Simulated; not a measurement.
# EuReO6Ba2, a composed functional: a self-consistent calculation at fixed positions

Program: an electronic-structure code (development build), plane waves with its own PAW datasets. The cell is disordered. It was generated, and needn't be a real material.

## Input

Lengths are in Å, energies in eV and positions fractional. Keys for the starting density, mixing and convergence are left out.

```yaml
crystal:
  lattice:
    - [5.526602, -0.949579, -0.028548]
    - [1.055299, 5.199848, 1.061467]
    - [-0.410228, -0.400274, 5.51737]
  atoms:
    - { symbol: Eu, position: [0.300812, 0.313162, 0.398296] }
    - { symbol: Re, position: [0.551705, 0.410536, 0.879757] }
    - { symbol: O, position: [0.944377, 0.521162, 0.082898] }
    - { symbol: O, position: [0.080012, 0.870706, 0.161006] }
    - { symbol: O, position: [0.190436, 0.206304, 0.868618] }
    - { symbol: O, position: [0.496557, 0.024741, 0.788072] }
    - { symbol: O, position: [0.886125, 0.200174, 0.820178] }
    - { symbol: O, position: [0.716738, 0.085018, 0.592979] }
    - { symbol: Ba, position: [0.09244, 0.784754, 0.700155] }
    - { symbol: Ba, position: [0.625445, 0.822868, 0.230341] }
kpoints:
  mp_grid: { grid: [3, 4, 4], shift: [0.0, 0.0, 0.0] }
magnetization:
  spin_polarized: false
scf:
  occupations: { method: fermi_dirac }
  lower_state_search: standard
hamiltonian:
  pseudopotentials: { kind: paw }
  xc: { exchange: r2scan, correlation: pbesol }
basis:
  ecutwfc: 500
```

## Result

- Free energy: -35034.0593 eV per cell, -3503.4059 eV per atom (its zero depends on the PAW datasets)
- Energy extrapolated to zero smearing: -35033.9496 eV per cell
- Valence electrons: 88
- k-points at the start of the run: 26
- Spin: not polarised

Electrons near each atom are the smooth valence density's integral over a sphere (radii in Å: Eu 1.40, Re 1.40, O 0.95, Ba 1.40). The spheres may overlap, only waves up to 11 Å⁻¹ are summed, and the values aren't ionic charges.

| Atom | Electrons |
|---|---|
| Eu 1 | 14.66 |
| Re 2 | 13.35 |
| O 3 | 5.49 |
| O 4 | 5.50 |
| O 5 | 5.51 |
| O 6 | 5.54 |
| O 7 | 5.47 |
| O 8 | 5.55 |
| Ba 9 | 7.46 |
| Ba 10 | 7.46 |

Long-wave Fourier components of the smooth valence density, as the integral over the cell of the density times exp(-iG·r), in electrons:

| h k l | d, Å | Re | Im |
|---|---|---|---|
| 1 0 0 | 5.592 | -5.43 | -5.23 |
| 0 0 1 | 5.499 | 7.42 | 9.71 |
| 0 1 0 | 5.374 | 0.48 | -15.6 |
| 0 1 1 | 4.082 | 4.47 | 7.45 |
| 1 0 -1 | 4.064 | 9.03 | 10.8 |
| 1 1 0 | 3.946 | -2.92 | 12.5 |
| 1 -1 0 | 3.807 | 9.49 | -6.43 |
| 1 0 1 | 3.792 | -2.46 | 2.56 |
| 0 1 -1 | 3.642 | -16.2 | -1.80 |
| 1 -1 -1 | 3.336 | -5.12 | -1.23 |
| 1 1 1 | 3.260 | 7.08 | 1.10 |
| 1 1 -1 | 3.155 | 5.41 | -23.2 |
| 1 -1 1 | 2.958 | -1.45 | -16.1 |
| 2 0 0 | 2.796 | 3.57 | -5.94 |

This state isn't known to be the ground state. Spin polarisation was switched off, and a magnetic state may lie much lower.
